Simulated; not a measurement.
# WO2Ag2, r2SCAN with spin-orbit coupling: a self-consistent calculation at fixed positions

Program: an electronic-structure code (development build), plane waves with its own PAW datasets. The cell is a known structure type with other elements put in, then strained and with its atoms displaced. It was generated, and needn't be a real material.

## Input

Lengths are in Å, energies in eV and positions fractional. Keys for the starting density, mixing and convergence are left out.

```yaml
crystal:
  lattice:
    - [0.069081, 3.039875, 0.045133]
    - [4.390348, 0.104613, 0.057539]
    - [2.167204, 1.497991, -4.872209]
  atoms:
    - { symbol: W, position: [0.959537, 0.966625, 0.022375], spin: 1, spin_axis: [0.02272, 0.99963, 0.01484] }
    - { symbol: O, position: [0.391764, 0.885041, 0.303999] }
    - { symbol: O, position: [0.65728, 0.147816, 0.749586] }
    - { symbol: Ag, position: [0.414406, 0.322336, 0.278271] }
    - { symbol: Ag, position: [0.687987, 0.657648, 0.703283] }
kpoints:
  mp_grid: { grid: [6, 5, 4], shift: [0.5, 0.0, 0.5] }
magnetization:
  noncollinear: true
  spin_orbit: true
scf:
  occupations: { method: fermi_dirac }
hamiltonian:
  pseudopotentials: { kind: paw_fr }
  xc: r2scan
basis:
  ecutwfc: 500
```

## Result

- Free energy: -26697.9584 eV per cell, -5339.5917 eV per atom (its zero depends on the PAW datasets)
- Energy extrapolated to zero smearing: -26697.9300 eV per cell
- Valence electrons: 64
- k-points at the start of the run: 120
- Spin: spinor wavefunctions
- Total spin moment of the cell: about (0.0, 1.9, 0.0) μB

Electrons near each atom are the smooth valence density's integral over a sphere (radii in Å: W 1.40, O 0.95, Ag 1.40). The spheres may overlap, only waves up to 11 Å⁻¹ are summed, and the values aren't ionic charges. The spin moments are the program's own, under a smooth weight round each atom that overlaps its neighbours', so an atom can show some of a neighbour's spin and they needn't add up to the total.

| Atom | Electrons | Spin moment (x, y, z), μB |
|---|---|---|
| W 1 | 12.88 | 0.02, 1.05, 0.01 |
| O 2 | 5.87 | 0.01, 0.24, 0.00 |
| O 3 | 5.80 | 0.01, 0.26, 0.00 |
| Ag 4 | 18.46 | 0.00, 0.09, 0.00 |
| Ag 5 | 18.16 | 0.00, 0.09, 0.00 |

Long-wave Fourier components of the smooth valence density, as its integral over the cell times exp(-iG·r), in electrons:

| h k l | d, Å | Re | Im |
|---|---|---|---|
| 0 0 1 | 4.921 | 1.38 | -1.63 |
| 0 1 0 | 4.043 | 1.20 | 0.39 |
| 0 1 1 | 3.970 | -6.38 | -3.55 |
| 1 0 0 | 2.925 | -14.2 | 7.93 |
| 1 0 1 | 2.878 | -11.9 | 6.23 |
| 0 1 -1 | 2.659 | 21.1 | 1.83 |
| 0 1 2 | 2.596 | 18.1 | 5.92 |
| 1 1 1 | 2.552 | 20.0 | 0.79 |
| 0 0 2 | 2.460 | -20.2 | -1.48 |
| 1 -1 0 | 2.445 | 17.3 | -7.15 |
| 1 1 0 | 2.302 | -1.26 | 3.83 |
| 1 0 -1 | 2.261 | 26.8 | -4.39 |
| 1 1 2 | 2.230 | 3.81 | 0.33 |
| 1 -1 -1 | 2.198 | 5.15 | 1.34 |

This state isn't known to be the ground state.
